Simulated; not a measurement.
# SiAs, a composed functional: a self-consistent calculation at fixed positions

Program: an electronic-structure code (development build), plane waves with its own PAW datasets. The cell is a known structure type with other elements put in, at an estimated volume. It was generated, and needn't be a real material.

## Input

Lengths are in Å, energies in eV and positions fractional. Keys for the starting density, mixing and convergence are left out.

```yaml
crystal:
  lattice:
    - [0.0, 2.642762, 2.642762]
    - [2.642762, 0.0, 2.642762]
    - [2.642762, 2.642762, 0.0]
  atoms:
    - { symbol: Si, position: [0.0, 0.0, 0.0] }
    - { symbol: As, position: [0.25, 0.25, 0.25] }
kpoints:
  mp_grid: { grid: [4, 4, 4], shift: [0, 0, 0] }
magnetization:
  spin_polarized: false
scf:
  occupations: { method: fermi_dirac }
hamiltonian:
  pseudopotentials: { kind: paw }
  xc: { preset: r2scan0, exx: 0.234 }
basis:
  ecutwfc: 500
```

## Result

The hybrid ran on the mesh above. Its free energy and density were then corrected to a 6×6×6 mesh, by adding the change that an r2SCAN run showed between the two meshes.

- Free energy: -5501.5219 eV per cell, -2750.7609 eV per atom (its zero depends on the PAW datasets)
- Valence electrons: 19
- k-points at the start of the run: 8
- Spin: not polarised

Electrons near each atom are the smooth valence density's integral over a sphere (radii in Å: Si 1.40, As 1.40). The spheres may overlap, only waves up to 11 Å⁻¹ are summed, and the values aren't ionic charges.

| Atom | Electrons |
|---|---|
| Si 1 | 3.76 |
| As 2 | 14.62 |

Long-wave Fourier components of the smooth valence density, as its integral over the cell times exp(-iG·r), in electrons:

| h k l | d, Å | Re | Im |
|---|---|---|---|
| 0 0 1 | 3.052 | 1.09 | -10.2 |
| 0 1 0 | 3.052 | 1.09 | -10.2 |
| 1 0 0 | 3.052 | 1.09 | -10.2 |
| 1 1 1 | 3.052 | 1.09 | 10.2 |
| 0 1 1 | 2.643 | -8.54 | 0.00 |
| 1 0 1 | 2.643 | -8.54 | 0.00 |
| 1 1 0 | 2.643 | -8.54 | 0.00 |
| 0 1 -1 | 1.869 | 6.59 | 0.00 |
| 1 0 -1 | 1.869 | 6.59 | 0.00 |
| 1 1 2 | 1.869 | 6.59 | 0.00 |
| 1 2 1 | 1.869 | 6.59 | 0.00 |
| 1 -1 0 | 1.869 | 6.59 | 0.00 |
| 2 1 1 | 1.869 | 6.59 | 0.00 |
| 0 1 2 | 1.594 | -0.24 | 5.43 |

This state isn't known to be the ground state.
